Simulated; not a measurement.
# Si4O2N4, PBE: a self-consistent calculation at fixed positions

Program: an electronic-structure code (development build), plane waves with its own PAW datasets. The cell matches entry 1001780 of the Crystallography Open Database, at 1.037 times its volume per atom.

## Input

Lengths are in Å, energies in eV and positions fractional. Keys for the starting density, mixing and convergence are left out.

```yaml
crystal:
  lattice:
    - [4.488105, 2.7797, 0.0]
    - [4.488105, -2.7797, 0.0]
    - [0.0, 0.0, -4.907615]
  atoms:
    - { symbol: Si, position: [0.3338, 0.0278, 0.731] }
    - { symbol: Si, position: [0.6662, 0.9722, 0.231] }
    - { symbol: Si, position: [0.9722, 0.6662, 0.731] }
    - { symbol: Si, position: [0.0278, 0.3338, 0.231] }
    - { symbol: O, position: [0.2125, 0.7875, 0.77] }
    - { symbol: O, position: [0.7875, 0.2125, 0.27] }
    - { symbol: "N", position: [0.3441, 0.0913, 0.376] }
    - { symbol: "N", position: [0.6559, 0.9087, 0.876] }
    - { symbol: "N", position: [0.9087, 0.6559, 0.376] }
    - { symbol: "N", position: [0.0913, 0.3441, 0.876] }
kpoints:
  mp_grid: { grid: [4, 4, 4], shift: [0.5, 0.5, 0.0] }
magnetization:
  spin_polarized: false
scf:
  occupations: { method: gaussian, width: 0.1179 }
  lower_state_search: "off"
hamiltonian:
  pseudopotentials: { kind: paw }
  xc: pbe
basis:
  ecutwfc: 420
```

## Result

- Free energy: -5225.0313 eV per cell, -522.5031 eV per atom (its zero depends on the PAW datasets)
- Energy extrapolated to zero smearing: -5225.0313 eV per cell
- Valence electrons: 48
- k-points at the start of the run: 18
- Spin: not polarised

Electrons near each atom are the smooth valence density's integral over a sphere (radii in Å: Si 1.40, O 0.95, N 1.02). The spheres may overlap, only waves up to 11 Å⁻¹ are summed, and the values aren't ionic charges.

| Atom | Electrons |
|---|---|
| Si 1 | 5.86 |
| Si 2 | 5.86 |
| Si 3 | 5.86 |
| Si 4 | 5.86 |
| O 5 | 5.92 |
| O 6 | 5.92 |
| N 7 | 5.34 |
| N 8 | 5.34 |
| N 9 | 5.34 |
| N 10 | 5.34 |

Long-wave Fourier components of the smooth valence density, as its integral over the cell times exp(-iG·r), in electrons:

| h k l | d, Å | Re | Im |
|---|---|---|---|
| 0 1 0 | 4.726 | 7.04 | 0.00 |
| 1 0 0 | 4.726 | 7.04 | 0.00 |
| 1 1 0 | 4.488 | -10.4 | 0.00 |
| 0 1 1 | 3.404 | -9.46 | -0.64 |
| 0 1 -1 | 3.404 | 9.46 | -0.64 |
| 1 0 1 | 3.404 | 9.46 | 0.64 |
| 1 0 -1 | 3.404 | -9.46 | 0.64 |
| 1 -1 0 | 2.780 | -8.93 | 0.00 |
| 1 2 0 | 2.635 | -4.43 | 0.00 |
| 2 1 0 | 2.635 | -4.43 | 0.00 |
| 0 0 2 | 2.454 | -9.23 | 13.5 |
| 1 -1 1 | 2.419 | -3.10 | 8.16 |
| 1 -1 -1 | 2.419 | 3.10 | 8.16 |
| 0 2 0 | 2.363 | -6.17 | 0.00 |

This state isn't known to be the ground state.
